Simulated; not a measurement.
# Te8Pd7, PBE: a self-consistent calculation at fixed positions

Program: an electronic-structure code (development build), plane waves with its own PAW datasets. The cell is a crystal's, with a point defect. It was generated, and needn't be a real material.

## Input

Lengths are in Å, energies in eV and positions fractional. Keys for the starting density, mixing and convergence are left out.

```yaml
crystal:
  lattice:
    - [4.27686, -0.000459, -5.864989]
    - [-4.27494, 7.417811, 0.001978]
    - [4.267742, -0.002589, 5.858344]
  atoms:
    - { symbol: Te, position: [0.045297, 0.336468, 0.307227] }
    - { symbol: Te, position: [0.045914, 0.782294, 0.278073] }
    - { symbol: Te, position: [0.515149, 0.36123, 0.833036] }
    - { symbol: Te, position: [0.528957, 0.832791, 0.775471] }
    - { symbol: Te, position: [0.481504, 0.174867, 0.211625] }
    - { symbol: Te, position: [0.469238, 0.673008, 0.211751] }
    - { symbol: Te, position: [0.975504, 0.175448, 0.715084] }
    - { symbol: Te, position: [0.960771, 0.65304, 0.686284] }
    - { symbol: Pd, position: [0.942188, 0.965274, 0.994183] }
    - { symbol: Pd, position: [0.002227, 0.497377, 0.035641] }
    - { symbol: Pd, position: [0.447926, 0.009067, 0.47497] }
    - { symbol: Pd, position: [0.551135, 0.52766, 0.547051] }
    - { symbol: Pd, position: [0.253729, 0.961191, 0.686467] }
    - { symbol: Pd, position: [0.241738, 0.484962, 0.733607] }
    - { symbol: Pd, position: [0.751397, 0.026849, 0.281155] }
kpoints:
  mp_grid: { grid: [3, 3, 3], shift: [0.5, 0.5, 0.0] }
magnetization:
  spin_polarized: false
scf:
  occupations: { method: fermi_dirac }
  lower_state_search: "off"
hamiltonian:
  pseudopotentials: { kind: paw }
  xc: pbe
basis:
  ecutwfc: 420
```

## Result

- Free energy: -104651.6923 eV per cell, -6976.7795 eV per atom (its zero depends on the PAW datasets)
- Energy extrapolated to zero smearing: -104651.5361 eV per cell
- Valence electrons: 254
- k-points at the start of the run: 14
- Spin: not polarised

Electrons near each atom are the smooth valence density's integral over a sphere (radii in Å: Te 1.40, Pd 1.40). The spheres may overlap, only waves up to 11 Å⁻¹ are summed, and the values aren't ionic charges.

| Atom | Electrons |
|---|---|
| Te 1 | 14.00 |
| Te 2 | 14.17 |
| Te 3 | 14.01 |
| Te 4 | 14.08 |
| Te 5 | 13.97 |
| Te 6 | 13.93 |
| Te 7 | 13.99 |
| Te 8 | 14.02 |
| Pd 9 | 17.12 |
| Pd 10 | 17.31 |
| Pd 11 | 17.34 |
| Pd 12 | 17.21 |
| Pd 13 | 17.43 |
| Pd 14 | 17.38 |
| Pd 15 | 17.25 |

Long-wave Fourier components of the smooth valence density, as its integral over the cell times exp(-iG·r), in electrons:

| h k l | d, Å | Re | Im |
|---|---|---|---|
| 0 1 0 | 7.416 | 7.31 | 7.02 |
| 1 -1 0 | 6.265 | -8.22 | 12.6 |
| 1 0 0 | 6.263 | 0.16 | -13.4 |
| 0 1 -1 | 6.258 | -3.04 | 15.5 |
| 0 0 1 | 6.254 | -10.6 | 12.7 |
| 1 0 -1 | 5.862 | 6.10 | 14.0 |
| 1 1 -1 | 4.599 | -16.2 | 14.9 |
| 1 -1 -1 | 4.598 | -1.86 | -7.97 |
| 1 -1 1 | 4.272 | 14.4 | 23.4 |
| 1 -2 0 | 4.022 | -19.5 | -9.44 |
| 0 2 -1 | 4.021 | 9.94 | -6.41 |
| 1 1 0 | 4.020 | -3.40 | 11.6 |
| 0 1 1 | 4.017 | -11.0 | -17.9 |
| 0 2 0 | 3.708 | 43.6 | 1.63 |

This state isn't known to be the ground state.
